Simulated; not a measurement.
# CoO2H, a composed functional: a self-consistent calculation at fixed positions

Program: an electronic-structure code (development build), plane waves with its own PAW datasets. The cell matches entry 9009884 of the Crystallography Open Database, at 1.040 times its volume per atom.

## Input

Lengths are in Å, energies in eV and positions fractional. Keys for the starting density, mixing and convergence are left out.

```yaml
crystal:
  lattice:
    - [2.888615, 0.0, 0.0]
    - [-1.444308, 2.501616, 0.0]
    - [-1.444308, 0.833869, 4.441162]
  atoms:
    - { symbol: Co, position: [0.0, 0.0, 0.0], spin: 3.0 }
    - { symbol: O, position: [0.4051, 0.5949, 0.2153] }
    - { symbol: O, position: [0.5949, 0.4051, 0.7847] }
    - { symbol: H, position: [0.5, 0.5, 0.5] }
kpoints:
  mp_grid: { grid: [4, 4, 2], shift: [0, 0, 0] }
magnetization:
  spin_polarized: true
scf:
  occupations: { method: fermi_dirac, width: 0.038 }
hamiltonian:
  pseudopotentials: { kind: paw }
  xc: { exchange: pbesol, correlation: pbesol, exx: { coeff: 0.395 } }
basis:
  ecutwfc: 420
```

## Result

The hybrid ran on the mesh above. Its free energy and density were then corrected to a 7×7×4 mesh, by adding the change that a PBEsol run showed between the two meshes.

- Free energy: -6249.0166 eV per cell, -1562.2541 eV per atom (its zero depends on the PAW datasets)
- Valence electrons: 30
- k-points at the start of the run: 14
- Spin: collinear, with every site's spin moment under 0.01 μB

Electrons near each atom are the smooth valence density's integral over a sphere (radii in Å: Co 1.39, O 0.95, H 0.66). The spheres may overlap, only waves up to 11 Å⁻¹ are summed, and the values aren't ionic charges.

| Atom | Electrons |
|---|---|
| Co 1 | 17.70 |
| O 2 | 5.81 |
| O 3 | 5.81 |
| H 4 | 0.70 |

Long-wave Fourier components of the smooth valence density, as its integral over the cell times exp(-iG·r), in electrons:

| h k l | d, Å | Re | Im |
|---|---|---|---|
| 0 0 1 | 4.441 | 16.0 | 0.00 |
| 1 0 0 | 2.459 | 4.34 | 0.00 |
| 1 -1 -1 | 2.459 | 4.34 | 0.00 |
| 0 1 0 | 2.459 | 4.34 | 0.00 |
| 1 0 -1 | 2.342 | 13.8 | 0.00 |
| 1 -1 0 | 2.342 | 13.8 | 0.00 |
| 0 1 1 | 2.342 | 13.8 | 0.00 |
| 0 0 2 | 2.221 | 4.38 | 0.00 |
| 0 1 -1 | 2.000 | 5.43 | 0.00 |
| 1 0 1 | 2.000 | 5.43 | 0.00 |
| 1 -1 -2 | 2.000 | 5.43 | 0.00 |
| 1 0 -2 | 1.824 | 13.7 | 0.00 |
| 0 1 2 | 1.824 | 13.7 | 0.00 |
| 1 -1 1 | 1.824 | 13.6 | 0.00 |

This state isn't known to be the ground state.
